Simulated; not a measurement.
# Ga2SiMn3Dy3, a composed functional +U: a self-consistent calculation at fixed positions

Program: an electronic-structure code (development build), plane waves with its own PAW datasets. The cell is strained, with displaced atoms. It was generated, and needn't be a real material.

## Input

Lengths are in Å, energies in eV and positions fractional. Keys for the starting density, mixing and convergence are left out.

```yaml
crystal:
  lattice:
    - [7.319092, -0.019547, 0.048179]
    - [-3.676474, 6.177883, -0.106457]
    - [0.029414, -0.058065, 4.285592]
  atoms:
    - { symbol: Ga, position: [0.346862, 0.664608, 0.998869] }
    - { symbol: Ga, position: [0.6813, 0.345823, 0.014225] }
    - { symbol: Si, position: [0.997662, 0.007824, 0.486243] }
    - { symbol: Mn, position: [0.273318, 0.99258, 0.014435] }
    - { symbol: Mn, position: [0.737856, 0.740007, 0.002756] }
    - { symbol: Mn, position: [4.0e-05, 0.236692, 0.951933] }
    - { symbol: Dy, position: [0.555505, 0.99828, 0.521625] }
    - { symbol: Dy, position: [0.417137, 0.425513, 0.507829] }
    - { symbol: Dy, position: [0.974799, 0.54965, 0.472397] }
kpoints:
  mp_grid: { grid: [3, 3, 4], shift: [0.0, 0.5, 0.0] }
magnetization:
  spin_polarized: false
scf:
  occupations: { method: fermi_dirac }
hamiltonian:
  pseudopotentials: { kind: paw }
  xc:
    exchange: { pbe: { weight: 1.0, kappa: 0.587, mu: 0.1334 } }
    correlation: pbe
  hubbard:
    projectors: atomic
    sites:
      - { species: Dy, l: f, u_eff: 5.2 }
      - { species: Mn, l: d, u_eff: 2.81 }
basis:
  ecutwfc: 420
```

## Result

- Free energy: -51153.2663 eV per cell, -5683.6963 eV per atom (its zero depends on the PAW datasets)
- Energy extrapolated to zero smearing: -51153.1086 eV per cell
- Valence electrons: 135
- k-points at the start of the run: 19
- Spin: not polarised

Electrons near each atom are the smooth valence density's integral over a sphere (radii in Å: Ga 1.40, Si 1.40, Mn 1.40, Dy 1.40). The spheres may overlap, only waves up to 11 Å⁻¹ are summed, and the values aren't ionic charges.

| Atom | Electrons |
|---|---|
| Ga 1 | 12.14 |
| Ga 2 | 12.16 |
| Si 3 | 3.05 |
| Mn 4 | 14.09 |
| Mn 5 | 14.15 |
| Mn 6 | 14.13 |
| Dy 7 | 17.97 |
| Dy 8 | 17.97 |
| Dy 9 | 17.96 |

Eigenvalues of the Hubbard occupation matrices (for one spin):

- Mn 4 3d: 0.16 0.34 0.84 0.88 0.90
- Mn 5 3d: 0.23 0.40 0.83 0.85 0.88
- Mn 6 3d: 0.21 0.31 0.84 0.87 0.90
- Dy 7 4f: 0.00 0.00 0.95 0.98 0.98 0.99 0.99
- Dy 8 4f: 0.00 0.00 0.95 0.98 0.98 0.99 0.99
- Dy 9 4f: 0.00 0.00 0.96 0.98 0.98 0.99 0.99

Long-wave Fourier components of the smooth valence density, as its integral over the cell times exp(-iG·r), in electrons:

| h k l | d, Å | Re | Im |
|---|---|---|---|
| 1 -1 0 | 6.308 | -10.3 | 0.32 |
| 1 0 0 | 6.280 | -12.5 | 1.25 |
| 0 1 0 | 6.166 | -10.6 | -1.41 |
| 0 0 1 | 4.284 | 9.43 | 1.47 |
| 2 -1 0 | 3.659 | -2.31 | -1.48 |
| 1 -2 0 | 3.592 | -9.50 | 0.00 |
| 1 -1 1 | 3.586 | 3.73 | 2.61 |
| 1 1 0 | 3.576 | -9.92 | -8.18 |
| 0 1 -1 | 3.563 | 7.19 | 0.31 |
| 1 0 -1 | 3.543 | 8.45 | 2.08 |
| 1 0 1 | 3.535 | 8.68 | 0.00 |
| 1 -1 -1 | 3.503 | 17.8 | -0.70 |
| 0 1 1 | 3.475 | 14.8 | 6.65 |
| 2 -2 0 | 3.154 | 11.6 | 10.8 |

A later search on this cell and these settings reached a state 1.8 meV per atom lower, so the state above isn't the ground state.
